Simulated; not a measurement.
# Sb4Au2Sr2, PBEsol: a self-consistent calculation at fixed positions

Program: an electronic-structure code (development build), plane waves with its own PAW datasets. The cell is a known structure type with other elements put in, at an estimated volume. It was generated, and needn't be a real material.

## Input

Lengths are in Å, energies in eV and positions fractional. Keys for the starting density, mixing and convergence are left out.

```yaml
crystal:
  lattice:
    - [4.522705, 0.0, 0.0]
    - [2.261353, -5.536692, 0.0]
    - [0.0, 0.0, -8.196397]
  atoms:
    - { symbol: Sb, position: [0.14675, 0.7065, 0.44842] }
    - { symbol: Sb, position: [0.85325, 0.2935, 0.94842] }
    - { symbol: Sb, position: [0.85325, 0.2935, 0.55158] }
    - { symbol: Sb, position: [0.14675, 0.7065, 0.05158] }
    - { symbol: Au, position: [0.28169, 0.43662, 0.75] }
    - { symbol: Au, position: [0.71831, 0.56338, 0.25] }
    - { symbol: Sr, position: [0.43484, 0.13032, 0.25] }
    - { symbol: Sr, position: [0.56516, 0.86968, 0.75] }
kpoints:
  mp_grid: { grid: [4, 3, 3], shift: [0.5, 0.5, 0.0] }
magnetization:
  spin_polarized: false
scf:
  occupations: { method: gaussian, width: 0.0129 }
  lower_state_search: "off"
hamiltonian:
  pseudopotentials: { kind: paw }
  xc: pbesol
basis:
  ecutwfc: 420
```

## Result

- Free energy: -58634.1874 eV per cell, -7329.2734 eV per atom (its zero depends on the PAW datasets)
- Energy extrapolated to zero smearing: -58634.1868 eV per cell
- Valence electrons: 118
- k-points at the start of the run: 12
- Spin: not polarised

Electrons near each atom are the smooth valence density's integral over a sphere (radii in Å: Sb 1.40, Au 1.40, Sr 1.40). The spheres may overlap, only waves up to 11 Å⁻¹ are summed, and the values aren't ionic charges.

| Atom | Electrons |
|---|---|
| Sb 1 | 13.10 |
| Sb 2 | 13.10 |
| Sb 3 | 13.10 |
| Sb 4 | 13.10 |
| Au 5 | 17.92 |
| Au 6 | 17.92 |
| Sr 7 | 8.06 |
| Sr 8 | 8.06 |

Long-wave Fourier components of the smooth valence density, as its integral over the cell times exp(-iG·r), in electrons:

| h k l | d, Å | Re | Im |
|---|---|---|---|
| 0 1 0 | 5.537 | -33.3 | 0.00 |
| 0 1 1 | 4.588 | 16.2 | 0.00 |
| 0 1 -1 | 4.588 | -16.2 | 0.00 |
| 1 0 0 | 4.187 | 9.45 | 0.00 |
| 1 1 0 | 4.187 | 9.44 | 0.00 |
| 0 0 2 | 4.098 | -6.46 | 0.00 |
| 1 0 1 | 3.729 | 11.9 | 0.00 |
| 1 0 -1 | 3.729 | -11.9 | 0.00 |
| 1 1 1 | 3.729 | -11.9 | 0.00 |
| 1 1 -1 | 3.729 | 11.9 | 0.00 |
| 0 1 2 | 3.294 | 8.19 | 0.00 |
| 0 1 -2 | 3.294 | 8.19 | 0.00 |
| 1 0 2 | 2.929 | 29.5 | 0.00 |
| 1 0 -2 | 2.929 | 29.5 | 0.00 |

This state isn't known to be the ground state.
